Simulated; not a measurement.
# N, PBE: a self-consistent calculation at fixed positions

Program: an electronic-structure code (development build), plane waves with its own PAW datasets. The system is an isolated atom, molecule or cluster in a periodic box.

## Input

Lengths are in Å, energies in eV and positions fractional. Keys for the starting density, mixing and convergence are left out.

```yaml
crystal:
  lattice:
    - [8.647373, 0.0, 0.0]
    - [0.0, 11.44967, 0.0]
    - [0.0, 0.0, 8.797607]
  atoms:
    - { symbol: "N", position: [0.60552, 0.118118, 0.663885] }
kpoints:
  mp_grid: { grid: [1, 1, 1], shift: [0.0, 0.0, 0.0] }
magnetization:
  spin_polarized: false
scf:
  occupations: { method: gaussian, width: 0.0115 }
  lower_state_search: "off"
hamiltonian:
  pseudopotentials: { kind: paw }
  xc: pbe
basis:
  ecutwfc: 420
```

## Result

- Free energy: -375.6288 eV per cell, -375.6288 eV per atom (its zero depends on the PAW datasets)
- Energy extrapolated to zero smearing: -375.6191 eV per cell
- Valence electrons: 5
- k-points at the start of the run: 1
- Spin: not polarised

Electrons near each atom are the smooth valence density's integral over a sphere (radii in Å: N 1.02). The spheres may overlap, only waves up to 11 Å⁻¹ are summed, and the values aren't ionic charges.

| Atom | Electrons |
|---|---|
| N 1 | 3.99 |

Long-wave Fourier components of the smooth valence density, as its integral over the cell times exp(-iG·r), in electrons:

| h k l | d, Å | Re | Im |
|---|---|---|---|
| 0 1 0 | 11.450 | 3.55 | -3.26 |
| 0 0 1 | 8.798 | -2.42 | 4.03 |
| 1 0 0 | 8.647 | -3.70 | 2.89 |
| 0 1 1 | 6.976 | 0.91 | 4.45 |
| 0 1 -1 | 6.976 | -4.36 | -1.29 |
| 1 1 0 | 6.901 | -0.75 | 4.47 |
| 1 -1 0 | 6.901 | -4.52 | -0.36 |
| 1 0 1 | 6.167 | -0.54 | -4.39 |
| 1 0 -1 | 6.167 | 4.13 | 1.59 |
| 0 2 0 | 5.725 | 0.38 | -4.33 |
| 1 1 1 | 5.429 | -3.25 | -2.78 |
| 1 1 -1 | 5.429 | 3.98 | -1.57 |
| 1 -1 1 | 5.429 | 2.49 | -3.48 |
| 1 -1 -1 | 5.429 | 1.91 | 3.83 |

This state isn't known to be the ground state.
